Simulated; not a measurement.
# As2C6N6, PBE: a self-consistent calculation at fixed positions

Program: an electronic-structure code (development build), plane waves with its own PAW datasets. The cell is strained, with displaced atoms. It was generated, and needn't be a real material.

## Input

Lengths are in Å, energies in eV and positions fractional. Keys for the starting density, mixing and convergence are left out.

```yaml
crystal:
  lattice:
    - [4.706659, 3.535741, -0.013975]
    - [4.691301, -3.515285, 0.008201]
    - [1.777273, 0.031979, -8.942627]
  atoms:
    - { symbol: As, position: [0.296101, 0.294327, 0.738088] }
    - { symbol: As, position: [0.713276, 0.711057, 0.259549] }
    - { symbol: C, position: [0.444918, 0.019116, 0.637077] }
    - { symbol: C, position: [0.976655, 0.559013, 0.363495] }
    - { symbol: "N", position: [0.375485, 0.984727, 0.051367] }
    - { symbol: "N", position: [0.016883, 0.617789, 0.947937] }
    - { symbol: C, position: [0.991576, 0.237819, 0.744622] }
    - { symbol: C, position: [0.75989, 0.011903, 0.257785] }
    - { symbol: "N", position: [0.794281, 0.224201, 0.754045] }
    - { symbol: "N", position: [0.778134, 0.208504, 0.244287] }
    - { symbol: "N", position: [0.51222, 0.863707, 0.556414] }
    - { symbol: "N", position: [0.141719, 0.481204, 0.442412] }
    - { symbol: C, position: [0.347859, 0.078564, 0.929736] }
    - { symbol: C, position: [0.920932, 0.650654, 0.067549] }
kpoints:
  mp_grid: { grid: [3, 3, 2], shift: [0.0, 0.0, 0.5] }
magnetization:
  spin_polarized: false
scf:
  occupations: { method: cold, width: 0.0349 }
  lower_state_search: "off"
hamiltonian:
  pseudopotentials: { kind: paw }
  xc: pbe
basis:
  ecutwfc: 420
```

## Result

- Free energy: -13511.9100 eV per cell, -965.1364 eV per atom (its zero depends on the PAW datasets)
- Energy extrapolated to zero smearing: -13511.9100 eV per cell
- Valence electrons: 84
- k-points at the start of the run: 9
- Spin: not polarised

Electrons near each atom are the smooth valence density's integral over a sphere (radii in Å: As 1.40, C 1.06, N 1.02). The spheres may overlap, only waves up to 11 Å⁻¹ are summed, and the values aren't ionic charges.

| Atom | Electrons |
|---|---|
| As 1 | 14.39 |
| As 2 | 14.52 |
| C 3 | 4.56 |
| C 4 | 4.41 |
| N 5 | 5.20 |
| N 6 | 5.23 |
| C 7 | 4.65 |
| C 8 | 4.69 |
| N 9 | 5.19 |
| N 10 | 5.19 |
| N 11 | 5.13 |
| N 12 | 5.02 |
| C 13 | 4.57 |
| C 14 | 4.63 |

Long-wave Fourier components of the smooth valence density, as its integral over the cell times exp(-iG·r), in electrons:

| h k l | d, Å | Re | Im |
|---|---|---|---|
| 0 0 1 | 8.941 | 0.11 | 0.04 |
| 1 0 0 | 5.608 | -0.34 | 3.82 |
| 0 1 0 | 5.592 | -0.42 | -3.90 |
| 1 0 1 | 5.041 | 31.8 | -4.77 |
| 0 1 1 | 5.003 | 31.3 | 4.03 |
| 1 1 0 | 4.608 | -34.7 | 0.65 |
| 0 1 -1 | 4.516 | -23.4 | -1.77 |
| 1 0 -1 | 4.506 | -23.1 | 2.99 |
| 0 0 2 | 4.471 | -22.3 | -0.21 |
| 1 1 1 | 4.467 | -2.12 | 0.20 |
| 1 1 -1 | 3.804 | 4.05 | -0.68 |
| 1 0 2 | 3.728 | 0.54 | -5.26 |
| 0 1 2 | 3.703 | 0.58 | 5.02 |
| 1 1 2 | 3.577 | -4.96 | -0.83 |

This state isn't known to be the ground state.
